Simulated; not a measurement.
# TbNRb2Pr2S4, r2SCAN: a self-consistent calculation at fixed positions

Program: an electronic-structure code (development build), plane waves with its own PAW datasets. The cell is a stack of two films. It was generated, and needn't be a real material.

## Input

Lengths are in Å, energies in eV and positions fractional. Keys for the starting density, mixing and convergence are left out.

```yaml
crystal:
  lattice:
    - [3.683257, 0.005294, 0.014434]
    - [1.846212, 3.191039, 0.015064]
    - [0.079934, 0.050176, 20.34429]
  atoms:
    - { symbol: Tb, position: [0.073002, 0.13321, 0.042044] }
    - { symbol: "N", position: [0.86585, 0.757894, 0.094072] }
    - { symbol: Rb, position: [0.907275, 0.066302, 0.48901] }
    - { symbol: Rb, position: [0.592247, 0.781122, 0.902379] }
    - { symbol: Pr, position: [0.610875, 0.774916, 0.276826] }
    - { symbol: Pr, position: [0.227629, 0.383969, 0.697507] }
    - { symbol: S, position: [0.252282, 0.403125, 0.361438] }
    - { symbol: S, position: [0.969824, 0.0238, 0.782371] }
    - { symbol: S, position: [0.020933, 0.967748, 0.184291] }
    - { symbol: S, position: [0.500146, 0.77696, 0.622597] }
kpoints:
  mp_grid: { grid: [6, 6, 1], shift: [0.0, 0.0, 0.5] }
magnetization:
  spin_polarized: false
scf:
  occupations: { method: fermi_dirac }
  lower_state_search: standard
hamiltonian:
  pseudopotentials: { kind: paw }
  xc: r2scan
basis:
  ecutwfc: 500
```

## Result

- Free energy: -34421.6547 eV per cell, -3442.1655 eV per atom (its zero depends on the PAW datasets)
- Energy extrapolated to zero smearing: -34421.3227 eV per cell
- Valence electrons: 92
- k-points at the start of the run: 20
- Spin: not polarised

Electrons near each atom are the smooth valence density's integral over a sphere (radii in Å: Tb 1.40, N 1.02, Rb 1.40, Pr 1.40, S 1.32). The spheres may overlap, only waves up to 11 Å⁻¹ are summed, and the values aren't ionic charges.

| Atom | Electrons |
|---|---|
| Tb 1 | 16.99 |
| N 2 | 4.69 |
| Rb 3 | 7.48 |
| Rb 4 | 7.53 |
| Pr 5 | 10.52 |
| Pr 6 | 10.64 |
| S 7 | 5.46 |
| S 8 | 5.47 |
| S 9 | 5.31 |
| S 10 | 5.56 |

Long-wave Fourier components of the smooth valence density, as its integral over the cell times exp(-iG·r), in electrons:

| h k l | d, Å | Re | Im |
|---|---|---|---|
| 0 0 1 | 20.344 | 9.91 | -3.75 |
| 0 0 2 | 10.172 | -2.23 | -10.1 |
| 0 0 3 | 6.781 | 15.9 | -8.99 |
| 0 0 4 | 5.086 | 8.92 | -8.24 |
| 0 0 5 | 4.069 | -13.6 | -16.7 |
| 0 0 6 | 3.391 | -1.61 | -10.8 |
| 1 1 0 | 3.193 | -3.50 | -11.7 |
| 0 1 0 | 3.188 | 13.6 | 0.51 |
| 1 0 0 | 3.185 | 12.3 | -2.73 |
| 1 1 1 | 3.159 | -3.91 | -12.5 |
| 0 1 1 | 3.152 | 12.9 | -5.46 |
| 1 1 -1 | 3.150 | 2.78 | -12.1 |
| 1 0 1 | 3.149 | 15.1 | -3.27 |
| 0 1 -1 | 3.147 | 4.39 | 3.81 |

This state isn't known to be the ground state.
